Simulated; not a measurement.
# Cs4B4H8, a composed functional: a self-consistent calculation at fixed positions

Program: an electronic-structure code (development build), plane waves with its own PAW datasets. The cell is a known structure type with other elements put in, at an estimated volume. It was generated, and needn't be a real material.

## Input

Lengths are in Å, energies in eV and positions fractional. Keys for the starting density, mixing and convergence are left out.

```yaml
crystal:
  lattice:
    - [7.231363, 0.0, 0.0]
    - [0.0, 4.350111, 0.0]
    - [0.0, 0.0, 9.261958]
  atoms:
    - { symbol: Cs, position: [0.3828, 0.25, 0.1734] }
    - { symbol: Cs, position: [0.1172, 0.75, 0.6734] }
    - { symbol: Cs, position: [0.8828, 0.25, 0.3266] }
    - { symbol: Cs, position: [0.6172, 0.75, 0.8266] }
    - { symbol: B, position: [0.4365, 0.25, 0.5351] }
    - { symbol: B, position: [0.0635, 0.75, 0.0351] }
    - { symbol: B, position: [0.9365, 0.25, 0.9649] }
    - { symbol: B, position: [0.5635, 0.75, 0.4649] }
    - { symbol: H, position: [0.2229, 0.25, 0.4822] }
    - { symbol: H, position: [0.2771, 0.75, 0.9822] }
    - { symbol: H, position: [0.7229, 0.25, 0.0178] }
    - { symbol: H, position: [0.7771, 0.75, 0.5178] }
    - { symbol: H, position: [0.1044, 0.75, 0.2056] }
    - { symbol: H, position: [0.3956, 0.25, 0.7056] }
    - { symbol: H, position: [0.6044, 0.75, 0.2944] }
    - { symbol: H, position: [0.8956, 0.25, 0.7944] }
kpoints:
  mp_grid: { grid: [3, 4, 2], shift: [0.5, 0.5, 0.0] }
magnetization:
  spin_polarized: false
scf:
  occupations: { method: methfessel_paxton, width: 0.0582 }
  lower_state_search: "off"
hamiltonian:
  pseudopotentials: { kind: paw }
  xc:
    exchange: { pbe: { weight: 1.0, kappa: 0.652, mu: 0.21 } }
    correlation: pbesol
basis:
  ecutwfc: 420
```

## Result

- Free energy: -23418.2202 eV per cell, -1463.6388 eV per atom (its zero depends on the PAW datasets)
- Energy extrapolated to zero smearing: -23418.2202 eV per cell
- Valence electrons: 56
- k-points at the start of the run: 8
- Spin: not polarised

Electrons near each atom are the smooth valence density's integral over a sphere (radii in Å: Cs 1.40, B 1.15, H 0.66). The spheres may overlap, only waves up to 11 Å⁻¹ are summed, and the values aren't ionic charges.

| Atom | Electrons |
|---|---|
| Cs 1 | 6.70 |
| Cs 2 | 6.70 |
| Cs 3 | 6.70 |
| Cs 4 | 6.70 |
| B 5 | 2.23 |
| B 6 | 2.23 |
| B 7 | 2.23 |
| B 8 | 2.23 |
| H 9 | 0.62 |
| H 10 | 0.62 |
| H 11 | 0.62 |
| H 12 | 0.62 |
| H 13 | 0.62 |
| H 14 | 0.62 |
| H 15 | 0.62 |
| H 16 | 0.62 |

Long-wave Fourier components of the smooth valence density, as its integral over the cell times exp(-iG·r), in electrons:

| h k l | d, Å | Re | Im |
|---|---|---|---|
| 1 0 1 | 5.700 | 0.40 | 0.00 |
| 1 0 -1 | 5.700 | 0.40 | 0.00 |
| 0 0 2 | 4.631 | -4.05 | 0.00 |
| 0 1 1 | 3.937 | -11.9 | 0.00 |
| 0 1 -1 | 3.937 | 11.9 | 0.00 |
| 1 0 2 | 3.900 | -11.6 | 0.00 |
| 1 0 -2 | 3.900 | 11.6 | 0.00 |
| 2 0 0 | 3.616 | 4.11 | 0.00 |
| 1 1 1 | 3.458 | 1.19 | 0.00 |
| 1 1 -1 | 3.458 | 1.19 | 0.00 |
| 1 -1 1 | 3.458 | -1.19 | 0.00 |
| 1 -1 -1 | 3.458 | -1.19 | 0.00 |
| 2 0 1 | 3.368 | 9.15 | 0.00 |
| 2 0 -1 | 3.368 | -9.15 | 0.00 |

This state isn't known to be the ground state.
